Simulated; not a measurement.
# Ag2O2Ni, r2SCAN: a self-consistent calculation at fixed positions

Program: an electronic-structure code (development build), plane waves with its own PAW datasets. The cell is strained, with displaced atoms. It was generated, and needn't be a real material.

## Input

Lengths are in Å, energies in eV and positions fractional. Keys for the starting density, mixing and convergence are left out.

```yaml
crystal:
  lattice:
    - [2.891293, -0.021454, 0.086743]
    - [-1.464227, 2.48825, -0.04495]
    - [-1.212858, 0.831546, 7.710994]
  atoms:
    - { symbol: Ag, position: [0.245531, 0.81189, 0.616025] }
    - { symbol: Ag, position: [0.866367, 0.272608, 0.351485] }
    - { symbol: O, position: [0.40078, 0.65373, 0.120692] }
    - { symbol: O, position: [0.618547, 0.405486, 0.867478] }
    - { symbol: Ni, position: [0.980487, 0.020223, 0.000988] }
kpoints:
  mp_grid: { grid: [7, 7, 3], shift: [0.5, 0.5, 0.0] }
magnetization:
  spin_polarized: false
scf:
  occupations: { method: fermi_dirac }
  lower_state_search: "off"
hamiltonian:
  pseudopotentials: { kind: paw }
  xc: r2scan
basis:
  ecutwfc: 500
```

## Result

- Free energy: -22187.4346 eV per cell, -4437.4869 eV per atom (its zero depends on the PAW datasets)
- Energy extrapolated to zero smearing: -22187.3875 eV per cell
- Valence electrons: 68
- k-points at the start of the run: 74
- Spin: not polarised

Electrons near each atom are the smooth valence density's integral over a sphere (radii in Å: Ag 1.40, O 0.95, Ni 1.38). The spheres may overlap, only waves up to 11 Å⁻¹ are summed, and the values aren't ionic charges.

| Atom | Electrons |
|---|---|
| Ag 1 | 18.18 |
| Ag 2 | 18.26 |
| O 3 | 5.77 |
| O 4 | 5.65 |
| Ni 5 | 18.77 |

Long-wave Fourier components of the smooth valence density, as the integral over the cell of the density times exp(-iG·r), in electrons:

| h k l | d, Å | Re | Im |
|---|---|---|---|
| 0 0 1 | 7.744 | 1.31 | -2.23 |
| 0 0 2 | 3.872 | 12.2 | -0.69 |
| 0 0 3 | 2.581 | 23.6 | 4.47 |
| 1 -1 -1 | 2.482 | 11.9 | 1.70 |
| 1 -1 0 | 2.481 | -6.21 | 4.74 |
| 1 0 0 | 2.478 | 13.6 | -0.91 |
| 0 1 0 | 2.463 | 9.26 | -1.22 |
| 0 1 1 | 2.422 | -4.99 | 1.20 |
| 1 0 -1 | 2.399 | -6.34 | 10.1 |
| 1 0 1 | 2.324 | 12.9 | -0.63 |
| 0 1 -1 | 2.279 | 16.5 | -4.42 |
| 1 -1 -2 | 2.261 | 14.6 | -0.49 |
| 1 -1 1 | 2.260 | 35.0 | 3.95 |
| 0 1 2 | 2.186 | 34.3 | -3.21 |

This state isn't known to be the ground state. Spin polarisation was switched off, and a magnetic state may lie much lower.
